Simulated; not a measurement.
# CuS2Na, a composed functional: a self-consistent calculation at fixed positions

Program: an electronic-structure code (development build), plane waves with its own PAW datasets. The cell is a known structure type with other elements put in, at an estimated volume. It was generated, and needn't be a real material.

## Input

Lengths are in Å, energies in eV and positions fractional. Keys for the starting density, mixing and convergence are left out.

```yaml
crystal:
  lattice:
    - [1.684805, 2.918166, 0.0]
    - [-1.684805, 2.918166, 0.0]
    - [0.0, -1.945441, 7.056109]
  atoms:
    - { symbol: Cu, position: [0.0, 0.0, 0.0], spin: 1.0 }
    - { symbol: S, position: [0.61, 0.61, 0.83] }
    - { symbol: Na, position: [0.83, 0.83, 0.49] }
    - { symbol: S, position: [0.4, 0.4, 0.2] }
kpoints:
  mp_grid: { grid: [4, 4, 2], shift: [0, 0, 0] }
magnetization:
  spin_polarized: true
scf:
  occupations: { method: fermi_dirac, width: 0.0791 }
hamiltonian:
  pseudopotentials: { kind: paw }
  xc: { preset: r2scan0, exx: 0.051 }
basis:
  ecutwfc: 500
```

## Result

The hybrid ran on the mesh above. Its free energy and density were then corrected to a 6×6×3 mesh, by adding the change that an r2SCAN run showed between the two meshes.

- Free energy: -9932.2794 eV per cell, -2483.0698 eV per atom (its zero depends on the PAW datasets)
- Valence electrons: 40
- k-points at the start of the run: 14
- Spin: collinear
- Total spin moment of the cell: about 0.3 μB

Electrons near each atom are the smooth valence density's integral over a sphere (radii in Å: Cu 1.40, S 1.32, Na 1.40). The spheres may overlap, only waves up to 11 Å⁻¹ are summed, and the values aren't ionic charges. The spin moments are the program's own, from other spheres that don't overlap.

| Atom | Electrons | Spin moment, μB |
|---|---|---|
| Cu 1 | 18.92 | 0.25 |
| S 2 | 5.37 | 0.11 |
| Na 3 | 8.26 | 0.01 |
| S 4 | 5.33 | 0.12 |

Long-wave Fourier components of the smooth valence density, as its integral over the cell times exp(-iG·r), in electrons:

| h k l | d, Å | Re | Im |
|---|---|---|---|
| 0 0 1 | 7.056 | 13.8 | -0.93 |
| 0 0 2 | 3.528 | 17.8 | 1.76 |
| 1 0 0 | 2.891 | 13.5 | 5.90 |
| 1 1 -1 | 2.891 | 13.5 | -5.90 |
| 0 1 0 | 2.891 | 13.5 | 5.90 |
| 1 0 -1 | 2.813 | 11.8 | -5.42 |
| 0 1 -1 | 2.813 | 11.8 | -5.42 |
| 1 1 0 | 2.813 | 11.8 | 5.42 |
| 1 0 1 | 2.555 | 7.53 | -5.21 |
| 0 1 1 | 2.555 | 7.53 | -5.21 |
| 1 1 -2 | 2.555 | 7.53 | 5.21 |
| 1 0 -2 | 2.403 | 19.5 | 5.35 |
| 1 1 1 | 2.403 | 19.5 | -5.35 |
| 0 1 -2 | 2.403 | 19.5 | 5.35 |

This state isn't known to be the ground state.
